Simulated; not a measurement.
# C3O2SiH10, a composed functional: a self-consistent calculation at fixed positions

Program: an electronic-structure code (development build), plane waves with its own PAW datasets. The system is an isolated atom, molecule or cluster in a periodic box.

## Input

Lengths are in Å, energies in eV and positions fractional. Keys for the starting density, mixing and convergence are left out.

```yaml
crystal:
  lattice:
    - [16.728428, 0.0, 0.0]
    - [0.0, 13.295891, 0.0]
    - [0.0, 0.0, 14.398136]
  atoms:
    - { symbol: C, position: [0.654797395, 0.485941305, 0.418515412] }
    - { symbol: C, position: [0.580992708, 0.543608441, 0.462439839] }
    - { symbol: O, position: [0.510894737, 0.513433344, 0.415488288] }
    - { symbol: C, position: [0.488540429, 0.419230812, 0.460750091] }
    - { symbol: Si, position: [0.427454329, 0.444092072, 0.569033209] }
    - { symbol: O, position: [0.335923903, 0.376647722, 0.55459677] }
    - { symbol: H, position: [0.701681781, 0.533452902, 0.429870225] }
    - { symbol: H, position: [0.657903651, 0.416264959, 0.466944769] }
    - { symbol: H, position: [0.644371408, 0.470766985, 0.34660006] }
    - { symbol: H, position: [0.573279346, 0.538112028, 0.532205034] }
    - { symbol: H, position: [0.585972327, 0.62466638, 0.441630549] }
    - { symbol: H, position: [0.454591733, 0.37533362, 0.414624126] }
    - { symbol: H, position: [0.546498921, 0.376721061, 0.479280665] }
    - { symbol: H, position: [0.461745827, 0.412454667, 0.65339994] }
    - { symbol: H, position: [0.406080951, 0.542419347, 0.569879883] }
    - { symbol: H, position: [0.298318219, 0.411127572, 0.513948788] }
kpoints:
  mp_grid: { grid: [1, 1, 1], shift: [0.0, 0.0, 0.0] }
magnetization:
  spin_polarized: false
scf:
  occupations: { method: gaussian, width: 0.0113 }
  lower_state_search: "off"
hamiltonian:
  pseudopotentials: { kind: paw }
  xc: { exchange: slater, correlation: none }
basis:
  ecutwfc: 420
```

## Result

- Free energy: -2496.9780 eV per cell, -156.0611 eV per atom (its zero depends on the PAW datasets)
- Energy extrapolated to zero smearing: -2496.9780 eV per cell
- Valence electrons: 38
- k-points at the start of the run: 1
- Spin: not polarised

Electrons near each atom are the smooth valence density's integral over a sphere (radii in Å: C 1.06, O 0.95, Si 1.40, H 0.66). The spheres may overlap, only waves up to 11 Å⁻¹ are summed, and the values aren't ionic charges.

| Atom | Electrons |
|---|---|
| C 1 | 4.56 |
| C 2 | 4.78 |
| O 3 | 5.88 |
| C 4 | 4.54 |
| Si 5 | 4.56 |
| O 6 | 5.80 |
| H 7 | 0.95 |
| H 8 | 0.78 |
| H 9 | 0.87 |
| H 10 | 0.97 |
| H 11 | 0.83 |
| H 12 | 0.90 |
| H 13 | 0.79 |
| H 14 | 0.75 |
| H 15 | 0.78 |
| H 16 | 1.01 |

Long-wave Fourier components of the smooth valence density, as its integral over the cell times exp(-iG·r), in electrons:

| h k l | d, Å | Re | Im |
|---|---|---|---|
| 1 0 0 | 16.728 | -29.1 | 0.16 |
| 0 0 1 | 14.398 | -33.6 | -4.09 |
| 0 1 0 | 13.296 | -32.9 | -7.82 |
| 1 0 1 | 10.913 | 31.9 | 3.84 |
| 1 0 -1 | 10.913 | 19.4 | -3.57 |
| 1 1 0 | 10.409 | 20.5 | 3.43 |
| 1 -1 0 | 10.409 | 30.5 | -6.72 |
| 0 1 1 | 9.768 | 30.8 | 11.3 |
| 0 1 -1 | 9.768 | 27.2 | 2.58 |
| 1 1 1 | 8.435 | -24.2 | -8.44 |
| 1 1 -1 | 8.435 | -11.3 | 1.96 |
| 1 -1 1 | 8.435 | -31.4 | 3.37 |
| 1 -1 -1 | 8.435 | -22.7 | 7.96 |
| 2 0 0 | 8.364 | 11.0 | -1.00 |

This state isn't known to be the ground state.
